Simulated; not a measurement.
# PtIrF6, PBEsol with spin-orbit coupling: a self-consistent calculation at fixed positions

Program: an electronic-structure code (development build), plane waves with its own PAW datasets. The cell is a known structure type with other elements put in, then strained and with its atoms displaced. It was generated, and needn't be a real material.

## Input

Lengths are in Å, energies in eV and positions fractional. Keys for the starting density, mixing and convergence are left out.

```yaml
crystal:
  lattice:
    - [5.036473, -0.054609, 0.078932]
    - [-2.56553, 4.228258, 0.048607]
    - [0.104198, -2.707003, 4.444962]
  atoms:
    - { symbol: Pt, position: [0.008154, 0.000686, 0.99904] }
    - { symbol: Ir, position: [0.513256, 0.00142, 0.502859], spin: 1, spin_axis: [0.02002, -0.52004, 0.85391] }
    - { symbol: F, position: [0.222913, 0.866502, 0.757355] }
    - { symbol: F, position: [0.879275, 0.107427, 0.754268] }
    - { symbol: F, position: [0.634968, 0.508112, 0.743473] }
    - { symbol: F, position: [0.768927, 0.128982, 0.257352] }
    - { symbol: F, position: [0.12907, 0.889376, 0.254335] }
    - { symbol: F, position: [0.360244, 0.48922, 0.256696] }
kpoints:
  mp_grid: { grid: [4, 5, 4], shift: [0.5, 0.5, 0.0] }
magnetization:
  noncollinear: true
  spin_orbit: true
scf:
  occupations: { method: fermi_dirac, width: 0.0426 }
hamiltonian:
  pseudopotentials: { kind: paw_fr }
  xc: pbesol
basis:
  ecutwfc: 420
```

## Result

- Free energy: -29040.3574 eV per cell, -3630.0447 eV per atom (its zero depends on the PAW datasets)
- Energy extrapolated to zero smearing: -29040.3470 eV per cell
- Valence electrons: 77
- k-points at the start of the run: 80
- Spin: spinor wavefunctions
- Total spin moment of the cell: about (-0.1, -0.6, 0.1) μB

Electrons near each atom are the smooth valence density's integral over a sphere (radii in Å: Pt 1.40, Ir 1.40, F 0.96). The spheres may overlap, only waves up to 11 Å⁻¹ are summed, and the values aren't ionic charges. The spin moments are the program's own, under a smooth weight round each atom that overlaps its neighbours', so an atom can show some of a neighbour's spin and they needn't add up to the total.

| Atom | Electrons | Spin moment (x, y, z), μB |
|---|---|---|
| Pt 1 | 18.58 | -0.06, -0.21, 0.04 |
| Ir 2 | 16.64 | 0.02, -0.19, 0.05 |
| F 3 | 6.92 | -0.01, -0.04, 0.01 |
| F 4 | 6.86 | 0.00, -0.06, 0.01 |
| F 5 | 6.80 | -0.01, -0.07, 0.01 |
| F 6 | 6.88 | 0.00, -0.04, 0.01 |
| F 7 | 6.81 | 0.00, -0.05, 0.01 |
| F 8 | 6.84 | -0.01, -0.07, 0.01 |

Long-wave Fourier components of the smooth valence density, as its integral over the cell times exp(-iG·r), in electrons:

| h k l | d, Å | Re | Im |
|---|---|---|---|
| 0 0 1 | 4.499 | 0.34 | 0.31 |
| 1 -1 0 | 4.143 | 2.96 | 0.22 |
| 1 0 0 | 4.133 | 3.34 | 0.05 |
| 0 1 -1 | 3.961 | 3.24 | 0.03 |
| 1 -1 1 | 3.674 | 29.4 | -1.10 |
| 0 1 0 | 3.634 | 29.0 | -0.05 |
| 1 0 -1 | 3.533 | 29.2 | -2.08 |
| 1 0 1 | 2.714 | 13.9 | -1.27 |
| 1 -1 -1 | 2.661 | 12.9 | -1.59 |
| 0 1 -2 | 2.577 | 13.1 | -1.02 |
| 2 -1 0 | 2.517 | 3.48 | -2.08 |
| 1 -2 1 | 2.470 | 3.14 | -0.42 |
| 1 1 -1 | 2.422 | 4.15 | -1.73 |
| 0 1 1 | 2.315 | -0.33 | 0.34 |

This state isn't known to be the ground state.
